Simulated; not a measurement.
# V8C4, PBE: a self-consistent calculation at fixed positions

Program: an electronic-structure code (development build), plane waves with its own PAW datasets. The cell matches entry 1533491 of the Crystallography Open Database, at 0.992 times its volume per atom.

## Input

Lengths are in Å, energies in eV and positions fractional. Keys for the starting density, mixing and convergence are left out.

```yaml
crystal:
  lattice:
    - [4.558063, 0.0, 0.0]
    - [0.0, 5.727002, 0.0]
    - [0.0, 0.0, 5.012872]
  atoms:
    - { symbol: V, position: [0.25, 0.134, 0.088] }
    - { symbol: V, position: [0.25, 0.366, 0.588] }
    - { symbol: V, position: [0.75, 0.366, 0.912] }
    - { symbol: V, position: [0.75, 0.134, 0.412] }
    - { symbol: V, position: [0.75, 0.866, 0.912] }
    - { symbol: V, position: [0.75, 0.634, 0.412] }
    - { symbol: V, position: [0.25, 0.634, 0.088] }
    - { symbol: V, position: [0.25, 0.866, 0.588] }
    - { symbol: C, position: [0.0, 0.375, 0.25] }
    - { symbol: C, position: [0.5, 0.125, 0.75] }
    - { symbol: C, position: [0.0, 0.625, 0.75] }
    - { symbol: C, position: [0.5, 0.875, 0.25] }
kpoints:
  mp_grid: { grid: [4, 3, 4], shift: [0.0, 0.5, 0.5] }
magnetization:
  spin_polarized: false
scf:
  occupations: { method: fermi_dirac }
  lower_state_search: "off"
hamiltonian:
  pseudopotentials: { kind: paw }
  xc: pbe
basis:
  ecutwfc: 420
```

## Result

- Free energy: -24308.5338 eV per cell, -2025.7112 eV per atom (its zero depends on the PAW datasets)
- Energy extrapolated to zero smearing: -24308.4153 eV per cell
- Valence electrons: 120
- k-points at the start of the run: 12
- Spin: not polarised

Electrons near each atom are the smooth valence density's integral over a sphere (radii in Å: V 1.40, C 1.06). The spheres may overlap, only waves up to 11 Å⁻¹ are summed, and the values aren't ionic charges.

| Atom | Electrons |
|---|---|
| V 1 | 12.82 |
| V 2 | 12.82 |
| V 3 | 12.82 |
| V 4 | 12.82 |
| V 5 | 12.82 |
| V 6 | 12.82 |
| V 7 | 12.82 |
| V 8 | 12.82 |
| C 9 | 4.20 |
| C 10 | 4.20 |
| C 11 | 4.20 |
| C 12 | 4.20 |

Long-wave Fourier components of the smooth valence density, as its integral over the cell times exp(-iG·r), in electrons:

| h k l | d, Å | Re | Im |
|---|---|---|---|
| 1 1 0 | 3.566 | -7.78 | 0.00 |
| 1 -1 0 | 3.566 | -7.78 | 0.00 |
| 1 1 1 | 2.906 | -6.49 | 0.00 |
| 1 1 -1 | 2.906 | 6.49 | 0.00 |
| 1 -1 1 | 2.906 | 6.49 | 0.00 |
| 1 -1 -1 | 2.906 | -6.49 | 0.00 |
| 0 2 0 | 2.864 | -7.28 | 0.00 |
| 0 0 2 | 2.506 | 18.1 | 0.00 |
| 0 2 1 | 2.486 | -22.1 | 0.00 |
| 0 2 -1 | 2.486 | 22.1 | 0.00 |
| 2 0 0 | 2.279 | -45.5 | 0.00 |
| 1 0 2 | 2.196 | -45.0 | 0.00 |
| 1 0 -2 | 2.196 | 45.0 | 0.00 |
| 1 2 1 | 2.183 | -42.2 | 0.00 |

This state isn't known to be the ground state.
